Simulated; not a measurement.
# I6Tl2Be2, r2SCAN: a self-consistent calculation at fixed positions

Program: an electronic-structure code (development build), plane waves with its own PAW datasets. The cell is a known structure type with other elements put in, at an estimated volume. It was generated, and needn't be a real material.

## Input

Lengths are in Å, energies in eV and positions fractional. Keys for the starting density, mixing and convergence are left out.

```yaml
crystal:
  lattice:
    - [4.442617, 0.0, 0.0]
    - [2.221309, -7.149011, 0.0]
    - [0.0, 0.0, -11.389429]
  atoms:
    - { symbol: I, position: [0.9224, 0.1552, 0.75] }
    - { symbol: I, position: [0.0776, 0.8448, 0.25] }
    - { symbol: Tl, position: [0.2489, 0.5022, 0.75] }
    - { symbol: Tl, position: [0.7511, 0.4978, 0.25] }
    - { symbol: I, position: [0.6436, 0.7128, 0.9435] }
    - { symbol: I, position: [0.3564, 0.2872, 0.4435] }
    - { symbol: I, position: [0.3564, 0.2872, 0.0565] }
    - { symbol: I, position: [0.6436, 0.7128, 0.5565] }
    - { symbol: Be, position: [0.0, 0.0, 0.0] }
    - { symbol: Be, position: [0.0, 0.0, 0.5] }
kpoints:
  mp_grid: { grid: [4, 3, 2], shift: [0.5, 0.5, 0.0] }
magnetization:
  spin_polarized: false
scf:
  occupations: { method: cold, width: 0.0356 }
  lower_state_search: "off"
hamiltonian:
  pseudopotentials: { kind: paw }
  xc: r2scan
basis:
  ecutwfc: 500
```

## Result

- Free energy: -68274.4002 eV per cell, -6827.4400 eV per atom (its zero depends on the PAW datasets)
- Energy extrapolated to zero smearing: -68274.4002 eV per cell
- Valence electrons: 132
- k-points at the start of the run: 12
- Spin: not polarised

Electrons near each atom are the smooth valence density's integral over a sphere (radii in Å: I 1.40, Tl 1.40, Be 1.31). The spheres may overlap, only waves up to 11 Å⁻¹ are summed, and the values aren't ionic charges.

| Atom | Electrons |
|---|---|
| I 1 | 15.05 |
| I 2 | 15.05 |
| Tl 3 | 11.16 |
| Tl 4 | 11.16 |
| I 5 | 15.05 |
| I 6 | 15.05 |
| I 7 | 15.05 |
| I 8 | 15.05 |
| Be 9 | 0.86 |
| Be 10 | 0.86 |

Long-wave Fourier components of the smooth valence density, as its integral over the cell times exp(-iG·r), in electrons:

| h k l | d, Å | Re | Im |
|---|---|---|---|
| 0 1 0 | 7.149 | -16.8 | 0.00 |
| 0 1 1 | 6.055 | 4.15 | 0.00 |
| 0 1 -1 | 6.055 | -4.15 | 0.00 |
| 0 0 2 | 5.695 | -3.98 | 0.00 |
| 0 1 2 | 4.454 | -3.57 | 0.00 |
| 0 1 -2 | 4.454 | -3.57 | 0.00 |
| 1 0 0 | 4.242 | -7.69 | 0.00 |
| 1 1 0 | 4.242 | -7.69 | 0.00 |
| 1 0 1 | 3.976 | -7.52 | 0.00 |
| 1 0 -1 | 3.976 | 7.52 | 0.00 |
| 1 1 1 | 3.976 | 7.52 | 0.00 |
| 1 1 -1 | 3.976 | -7.52 | 0.00 |
| 0 2 0 | 3.575 | -32.7 | 0.00 |
| 0 2 1 | 3.410 | 28.2 | 0.00 |

This state isn't known to be the ground state.
